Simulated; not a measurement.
# SrC2Ag2, PBE: a self-consistent calculation at fixed positions

Program: an electronic-structure code (development build), plane waves with its own PAW datasets. The cell is a known structure type with other elements put in, at an estimated volume. It was generated, and needn't be a real material.

## Input

Lengths are in Å, energies in eV and positions fractional. Keys for the starting density, mixing and convergence are left out.

```yaml
crystal:
  lattice:
    - [0.0, 4.133566, 0.0]
    - [4.133566, 0.0, 0.0]
    - [2.066783, 2.066783, -5.191298]
  atoms:
    - { symbol: Sr, position: [0.0, 0.0, 0.0] }
    - { symbol: C, position: [0.381, 0.381, 0.238] }
    - { symbol: C, position: [0.619, 0.619, 0.762] }
    - { symbol: Ag, position: [0.75, 0.25, 0.5] }
    - { symbol: Ag, position: [0.25, 0.75, 0.5] }
kpoints:
  mp_grid: { grid: [5, 5, 4], shift: [0.0, 0.0, 0.5] }
magnetization:
  spin_polarized: false
scf:
  occupations: { method: fermi_dirac }
  lower_state_search: "off"
hamiltonian:
  pseudopotentials: { kind: paw }
  xc: pbe
basis:
  ecutwfc: 420
```

## Result

- Free energy: -19221.1071 eV per cell, -3844.2214 eV per atom (its zero depends on the PAW datasets)
- Energy extrapolated to zero smearing: -19221.0568 eV per cell
- Valence electrons: 56
- k-points at the start of the run: 30
- Spin: not polarised

Electrons near each atom are the smooth valence density's integral over a sphere (radii in Å: Sr 1.40, C 1.06, Ag 1.40). The spheres may overlap, only waves up to 11 Å⁻¹ are summed, and the values aren't ionic charges.

| Atom | Electrons |
|---|---|
| Sr 1 | 8.01 |
| C 2 | 3.23 |
| C 3 | 3.23 |
| Ag 4 | 18.09 |
| Ag 5 | 18.09 |

Long-wave Fourier components of the smooth valence density, as its integral over the cell times exp(-iG·r), in electrons:

| h k l | d, Å | Re | Im |
|---|---|---|---|
| 0 0 1 | 5.191 | -24.9 | 0.00 |
| 0 1 0 | 3.840 | 1.68 | 0.00 |
| 0 1 1 | 3.840 | 1.68 | 0.00 |
| 1 0 0 | 3.840 | 1.68 | 0.00 |
| 1 0 1 | 3.840 | 1.68 | 0.00 |
| 1 1 1 | 2.923 | -15.9 | 0.00 |
| 1 -1 0 | 2.923 | -15.9 | 0.00 |
| 0 1 2 | 2.654 | 6.30 | 0.00 |
| 0 1 -1 | 2.654 | 6.31 | 0.00 |
| 1 0 2 | 2.654 | 6.30 | 0.00 |
| 1 0 -1 | 2.654 | 6.31 | 0.00 |
| 0 0 2 | 2.596 | 22.4 | 0.00 |
| 1 1 0 | 2.547 | 26.0 | 0.00 |
| 1 1 2 | 2.547 | 26.0 | 0.00 |

This state isn't known to be the ground state.
